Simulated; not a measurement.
# Bi2Ge2O7, a composed functional: a self-consistent calculation at fixed positions

Program: an electronic-structure code (development build), plane waves with its own PAW datasets. The cell is a known structure type with other elements put in, then strained and with its atoms displaced. It was generated, and needn't be a real material.

## Input

Lengths are in Å, energies in eV and positions fractional. Keys for the starting density, mixing and convergence are left out.

```yaml
crystal:
  lattice:
    - [3.422655, 4.655338, -0.064493]
    - [3.366073, -4.612007, -0.200213]
    - [1.132104, -0.063932, -4.823343]
  atoms:
    - { symbol: Bi, position: [0.687778, 0.305301, 0.492185] }
    - { symbol: Bi, position: [0.316901, 0.693554, 0.491094] }
    - { symbol: Ge, position: [0.211471, 0.218528, 0.083955] }
    - { symbol: Ge, position: [0.78571, 0.783533, 0.914138] }
    - { symbol: O, position: [0.38585, 0.380363, 0.781218] }
    - { symbol: O, position: [0.614392, 0.615068, 0.197418] }
    - { symbol: O, position: [0.994594, 0.00561, 0.99189] }
    - { symbol: O, position: [0.379153, 0.087281, 0.266504] }
    - { symbol: O, position: [0.915276, 0.608314, 0.720543] }
    - { symbol: O, position: [0.611091, 0.916641, 0.71557] }
    - { symbol: O, position: [0.088772, 0.390591, 0.286265] }
kpoints:
  mp_grid: { grid: [4, 4, 4], shift: [0.5, 0.5, 0.5] }
magnetization:
  spin_polarized: false
scf:
  occupations: { method: fermi_dirac }
  lower_state_search: "off"
hamiltonian:
  pseudopotentials: { kind: paw }
  xc: { exchange: r2scan, correlation: pbesol }
basis:
  ecutwfc: 500
```

## Result

- Free energy: -37455.2474 eV per cell, -3405.0225 eV per atom (its zero depends on the PAW datasets)
- Energy extrapolated to zero smearing: -37455.2474 eV per cell
- Valence electrons: 100
- k-points at the start of the run: 32
- Spin: not polarised

Electrons near each atom are the smooth valence density's integral over a sphere (radii in Å: Bi 1.40, Ge 1.40, O 0.95). The spheres may overlap, only waves up to 11 Å⁻¹ are summed, and the values aren't ionic charges.

| Atom | Electrons |
|---|---|
| Bi 1 | 12.68 |
| Bi 2 | 12.68 |
| Ge 3 | 16.19 |
| Ge 4 | 16.33 |
| O 5 | 5.97 |
| O 6 | 6.04 |
| O 7 | 6.13 |
| O 8 | 5.92 |
| O 9 | 5.80 |
| O 10 | 5.87 |
| O 11 | 5.83 |

Long-wave Fourier components of the smooth valence density, as its integral over the cell times exp(-iG·r), in electrons:

| h k l | d, Å | Re | Im |
|---|---|---|---|
| 1 0 0 | 5.397 | -5.37 | -0.01 |
| 0 1 0 | 5.298 | -4.97 | -0.52 |
| 0 0 1 | 4.774 | 2.05 | -0.61 |
| 1 -1 0 | 4.632 | 16.4 | 0.74 |
| 0 1 1 | 4.046 | -1.62 | 0.65 |
| 1 0 1 | 3.999 | -1.60 | 0.73 |
| 1 -1 -1 | 3.375 | 38.2 | -1.03 |
| 1 -1 1 | 3.276 | 38.1 | 0.31 |
| 1 1 0 | 3.274 | -14.0 | -0.34 |
| 1 0 -1 | 3.263 | 27.9 | -0.12 |
| 0 1 -1 | 3.196 | 26.4 | -0.49 |
| 1 1 1 | 3.115 | -39.1 | -1.33 |
| 2 -1 0 | 2.814 | 14.0 | -0.06 |
| 1 -2 0 | 2.772 | 13.2 | 0.59 |

This state isn't known to be the ground state.
